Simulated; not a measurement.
# V2O8Tm2, a composed functional: a self-consistent calculation at fixed positions

Program: an electronic-structure code (development build), plane waves with its own PAW datasets. The cell is strained, with displaced atoms. It was generated, and needn't be a real material.

## Input

Lengths are in Å, energies in eV and positions fractional. Keys for the starting density, mixing and convergence are left out.

```yaml
crystal:
  lattice:
    - [-3.435309, 3.4500308, 3.04853456]
    - [3.41668143, -3.45499419, 3.03310727]
    - [3.45361169, 3.47329688, -3.05413839]
  atoms:
    - { symbol: V, position: [0.5046124, 0.4968946, 0.01124429] }
    - { symbol: V, position: [0.25571474, 0.75846444, 0.50761193] }
    - { symbol: O, position: [0.54081319, 0.34910449, 0.19473807] }
    - { symbol: O, position: [0.09931841, 0.40854153, 0.30561368] }
    - { symbol: O, position: [0.16292802, 0.35055358, 0.80947621] }
    - { symbol: O, position: [0.10051386, 0.7925743, 0.68739104] }
    - { symbol: O, position: [0.20990626, 0.90074881, 0.30979728] }
    - { symbol: O, position: [0.64524806, 0.46062213, 0.8076638] }
    - { symbol: O, position: [0.58772579, 0.89762543, 0.68945064] }
    - { symbol: O, position: [0.65115248, 0.84002314, 0.19152518] }
    - { symbol: Tm, position: [0.0051926, 0.00383736, 0.00338765] }
    - { symbol: Tm, position: [0.74691407, 0.25369245, 0.50736193] }
kpoints:
  mp_grid: { grid: [4, 4, 4], shift: [0.0, 0.5, 0.5] }
magnetization:
  spin_polarized: false
scf:
  occupations: { method: methfessel_paxton, width: 0.1189 }
  lower_state_search: "off"
hamiltonian:
  pseudopotentials: { kind: paw }
  xc: { exchange: rpw86, correlation: lyp }
basis:
  ecutwfc: 420
```

## Result

- Free energy: -36411.2585 eV per cell, -3034.2715 eV per atom (its zero depends on the PAW datasets)
- Energy extrapolated to zero smearing: -36411.2454 eV per cell
- Valence electrons: 120
- k-points at the start of the run: 32
- Spin: not polarised

Electrons near each atom are the smooth valence density's integral over a sphere (radii in Å: V 1.40, O 0.95, Tm 1.40). The spheres may overlap, only waves up to 11 Å⁻¹ are summed, and the values aren't ionic charges.

| Atom | Electrons |
|---|---|
| V 1 | 16.74 |
| V 2 | 16.80 |
| O 3 | 5.95 |
| O 4 | 5.84 |
| O 5 | 5.84 |
| O 6 | 5.93 |
| O 7 | 5.87 |
| O 8 | 5.87 |
| O 9 | 5.92 |
| O 10 | 5.88 |
| Tm 11 | 20.89 |
| Tm 12 | 20.89 |

Long-wave Fourier components of the smooth valence density, as its integral over the cell times exp(-iG·r), in electrons:

| h k l | d, Å | Re | Im |
|---|---|---|---|
| 0 0 1 | 4.890 | -0.25 | 0.09 |
| 1 -1 0 | 4.864 | 0.36 | -1.66 |
| 0 1 -1 | 4.573 | 5.07 | 4.44 |
| 1 0 -1 | 4.568 | 6.51 | -5.86 |
| 1 0 0 | 4.565 | 4.47 | 4.92 |
| 0 1 0 | 4.540 | 5.58 | -6.07 |
| 1 -1 1 | 3.462 | 56.6 | -1.31 |
| 1 -1 -1 | 3.435 | 56.5 | 2.52 |
| 1 1 -1 | 3.041 | -0.28 | -0.47 |
| 0 1 -2 | 2.765 | 2.36 | -2.10 |
| 1 0 -2 | 2.757 | 0.67 | 1.05 |
| 1 0 1 | 2.756 | 2.00 | -1.82 |
| 2 -1 0 | 2.753 | 2.38 | -1.38 |
| 1 -2 1 | 2.750 | 1.25 | 1.95 |

This state isn't known to be the ground state.
